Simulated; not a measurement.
# Ni2Si2Er, PBE: a self-consistent calculation at fixed positions

Program: an electronic-structure code (development build), plane waves with its own PAW datasets. The cell is a crystal's, with a point defect. It was generated, and needn't be a real material.

## Input

Lengths are in Å, energies in eV and positions fractional. Keys for the starting density, mixing and convergence are left out.

```yaml
crystal:
  lattice:
    - [0.034441, 3.800836, 0.030515]
    - [3.621199, 0.034441, -0.12458]
    - [1.986531, 1.878764, -5.048184]
  atoms:
    - { symbol: Ni, position: [0.786246, 0.219505, 0.514844] }
    - { symbol: Si, position: [0.247774, 0.712696, 0.508708] }
    - { symbol: Si, position: [0.349883, 0.368242, 0.244634] }
    - { symbol: Ni, position: [0.679987, 0.595576, 0.716446] }
    - { symbol: Er, position: [0.950021, 0.9097, 0.00087] }
kpoints:
  mp_grid: { grid: [5, 5, 4], shift: [0.0, 0.0, 0.0] }
magnetization:
  spin_polarized: false
scf:
  occupations: { method: fermi_dirac }
  lower_state_search: "off"
hamiltonian:
  pseudopotentials: { kind: paw }
  xc: pbe
basis:
  ecutwfc: 420
```

## Result

- Free energy: -25037.5335 eV per cell, -5007.5067 eV per atom (its zero depends on the PAW datasets)
- Energy extrapolated to zero smearing: -25037.2469 eV per cell
- Valence electrons: 66
- k-points at the start of the run: 51
- Spin: not polarised

Electrons near each atom are the smooth valence density's integral over a sphere (radii in Å: Ni 1.38, Si 1.40, Er 1.40). The spheres may overlap, only waves up to 11 Å⁻¹ are summed, and the values aren't ionic charges.

| Atom | Electrons |
|---|---|
| Ni 1 | 18.59 |
| Si 2 | 4.25 |
| Si 3 | 4.09 |
| Ni 4 | 18.67 |
| Er 5 | 20.21 |

Long-wave Fourier components of the smooth valence density, as its integral over the cell times exp(-iG·r), in electrons:

| h k l | d, Å | Re | Im |
|---|---|---|---|
| 0 0 1 | 4.992 | -3.40 | 14.8 |
| 1 0 0 | 3.571 | 11.5 | 29.6 |
| 1 0 1 | 3.532 | -2.33 | -15.3 |
| 0 1 1 | 3.474 | 5.58 | 9.01 |
| 0 1 0 | 3.329 | 2.67 | 2.77 |
| 1 1 1 | 2.645 | 8.57 | 12.5 |
| 1 -1 0 | 2.594 | 12.0 | -4.28 |
| 0 1 2 | 2.534 | 23.6 | -6.73 |
| 1 0 -1 | 2.525 | 23.0 | -5.23 |
| 0 0 2 | 2.496 | 13.5 | -7.52 |
| 1 0 2 | 2.483 | 26.6 | 6.90 |
| 1 1 2 | 2.373 | 16.9 | 17.8 |
| 0 1 -1 | 2.371 | 15.9 | 25.5 |
| 1 -1 -1 | 2.360 | 15.3 | -15.2 |

This state isn't known to be the ground state.
